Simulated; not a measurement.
# Eu2NiH6, r2SCAN: a self-consistent calculation at fixed positions

Program: an electronic-structure code (development build), plane waves with its own PAW datasets. The cell is a known structure type with other elements put in, at an estimated volume. It was generated, and needn't be a real material.

## Input

Lengths are in Å, energies in eV and positions fractional. Keys for the starting density, mixing and convergence are left out.

```yaml
crystal:
  lattice:
    - [5.422726, 0.0, 0.0]
    - [-2.711363, 4.696221, 0.0]
    - [0.0, 0.0, 4.0382]
  atoms:
    - { symbol: Eu, position: [0.3333, 0.6667, 0.2641] }
    - { symbol: Eu, position: [0.6667, 0.3333, 0.7359] }
    - { symbol: Ni, position: [0.0, 0.0, 0.0] }
    - { symbol: H, position: [0.8221, 0.1779, 0.243] }
    - { symbol: H, position: [0.8221, 0.6442, 0.243] }
    - { symbol: H, position: [0.3558, 0.1779, 0.243] }
    - { symbol: H, position: [0.1779, 0.8221, 0.757] }
    - { symbol: H, position: [0.6442, 0.8221, 0.757] }
    - { symbol: H, position: [0.1779, 0.3558, 0.757] }
kpoints:
  mp_grid: { grid: [4, 4, 5], shift: [0.0, 0.0, 0.5] }
magnetization:
  spin_polarized: false
scf:
  occupations: { method: gaussian, width: 0.029 }
  lower_state_search: standard
hamiltonian:
  pseudopotentials: { kind: paw }
  xc: r2scan
basis:
  ecutwfc: 500
```

## Result

- Free energy: -23489.8225 eV per cell, -2609.9803 eV per atom (its zero depends on the PAW datasets)
- Energy extrapolated to zero smearing: -23489.8208 eV per cell
- Valence electrons: 58
- k-points at the start of the run: 42 (the crystal's symmetry wasn't imposed)
- Spin: not polarised

Electrons near each atom are the smooth valence density's integral over a sphere (radii in Å: Eu 1.40, Ni 1.38, H 0.66). The spheres may overlap, only waves up to 11 Å⁻¹ are summed, and the values aren't ionic charges.

| Atom | Electrons |
|---|---|
| Eu 1 | 14.64 |
| Eu 2 | 14.64 |
| Ni 3 | 17.40 |
| H 4 | 0.63 |
| H 5 | 0.63 |
| H 6 | 0.63 |
| H 7 | 0.63 |
| H 8 | 0.63 |
| H 9 | 0.63 |

Long-wave Fourier components of the smooth valence density, as its integral over the cell times exp(-iG·r), in electrons:

| h k l | d, Å | Re | Im |
|---|---|---|---|
| 0 1 0 | 4.696 | 3.50 | 0.00 |
| 1 0 0 | 4.696 | 3.50 | 0.00 |
| 1 -1 0 | 4.696 | 3.48 | 0.00 |
| 0 0 1 | 4.038 | 13.4 | 0.00 |
| 0 1 1 | 3.062 | 29.9 | 0.01 |
| 0 1 -1 | 3.062 | -0.71 | -0.01 |
| 1 0 1 | 3.062 | -0.71 | -0.01 |
| 1 0 -1 | 3.062 | 29.9 | 0.01 |
| 1 -1 1 | 3.062 | 29.9 | 0.00 |
| 1 -1 -1 | 3.062 | -0.68 | 0.00 |
| 1 1 0 | 2.711 | 29.2 | -0.01 |
| 1 -2 0 | 2.711 | 29.2 | 0.00 |
| 2 -1 0 | 2.711 | 29.2 | 0.00 |
| 0 2 0 | 2.348 | 2.62 | 0.00 |

This state isn't known to be the ground state.
